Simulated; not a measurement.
# K2Br2F2, r2SCAN: a self-consistent calculation at fixed positions

Program: an electronic-structure code (development build), plane waves with its own PAW datasets. The cell is a known structure type with other elements put in, at an estimated volume. It was generated, and needn't be a real material.

## Input

Lengths are in Å, energies in eV and positions fractional. Keys for the starting density, mixing and convergence are left out.

```yaml
crystal:
  lattice:
    - [4.540913, 0.0, 0.0]
    - [0.0, 4.540913, 0.0]
    - [0.0, 0.0, 7.495327]
  atoms:
    - { symbol: K, position: [0.25, 0.25, 0.1911] }
    - { symbol: K, position: [0.75, 0.75, 0.8089] }
    - { symbol: Br, position: [0.25, 0.25, 0.6497] }
    - { symbol: Br, position: [0.75, 0.75, 0.3503] }
    - { symbol: F, position: [0.75, 0.25, 0.0] }
    - { symbol: F, position: [0.25, 0.75, 0.0] }
kpoints:
  mp_grid: { grid: [4, 4, 3], shift: [0.5, 0.5, 0.0] }
magnetization:
  spin_polarized: false
scf:
  occupations: { method: gaussian, width: 0.087 }
  lower_state_search: "off"
hamiltonian:
  pseudopotentials: { kind: paw }
  xc: r2scan
basis:
  ecutwfc: 500
```

## Result

- Free energy: -10293.2423 eV per cell, -1715.5404 eV per atom (its zero depends on the PAW datasets)
- Energy extrapolated to zero smearing: -10293.2057 eV per cell
- Valence electrons: 46
- k-points at the start of the run: 6
- Spin: not polarised

Electrons near each atom are the smooth valence density's integral over a sphere (radii in Å: K 1.40, Br 1.40, F 0.96). The spheres may overlap, only waves up to 11 Å⁻¹ are summed, and the values aren't ionic charges.

| Atom | Electrons |
|---|---|
| K 1 | 7.84 |
| K 2 | 7.84 |
| Br 3 | 5.83 |
| Br 4 | 5.83 |
| F 5 | 6.59 |
| F 6 | 6.59 |

Long-wave Fourier components of the smooth valence density, as its integral over the cell times exp(-iG·r), in electrons:

| h k l | d, Å | Re | Im |
|---|---|---|---|
| 0 0 1 | 7.495 | 12.4 | 0.00 |
| 0 1 1 | 3.884 | -4.86 | 0.00 |
| 0 1 -1 | 3.884 | 4.86 | 0.00 |
| 1 0 1 | 3.884 | -4.86 | 0.00 |
| 1 0 -1 | 3.884 | 4.86 | 0.00 |
| 0 0 2 | 3.748 | 1.03 | 0.00 |
| 1 1 0 | 3.211 | -5.56 | 0.00 |
| 1 -1 0 | 3.211 | 5.56 | 0.00 |
| 1 1 1 | 2.951 | 10.5 | 0.00 |
| 1 1 -1 | 2.951 | 10.5 | 0.00 |
| 1 -1 1 | 2.951 | -10.5 | 0.00 |
| 1 -1 -1 | 2.951 | -10.5 | 0.00 |
| 0 1 2 | 2.890 | -11.6 | 0.00 |
| 0 1 -2 | 2.890 | 11.6 | 0.00 |

This state isn't known to be the ground state.
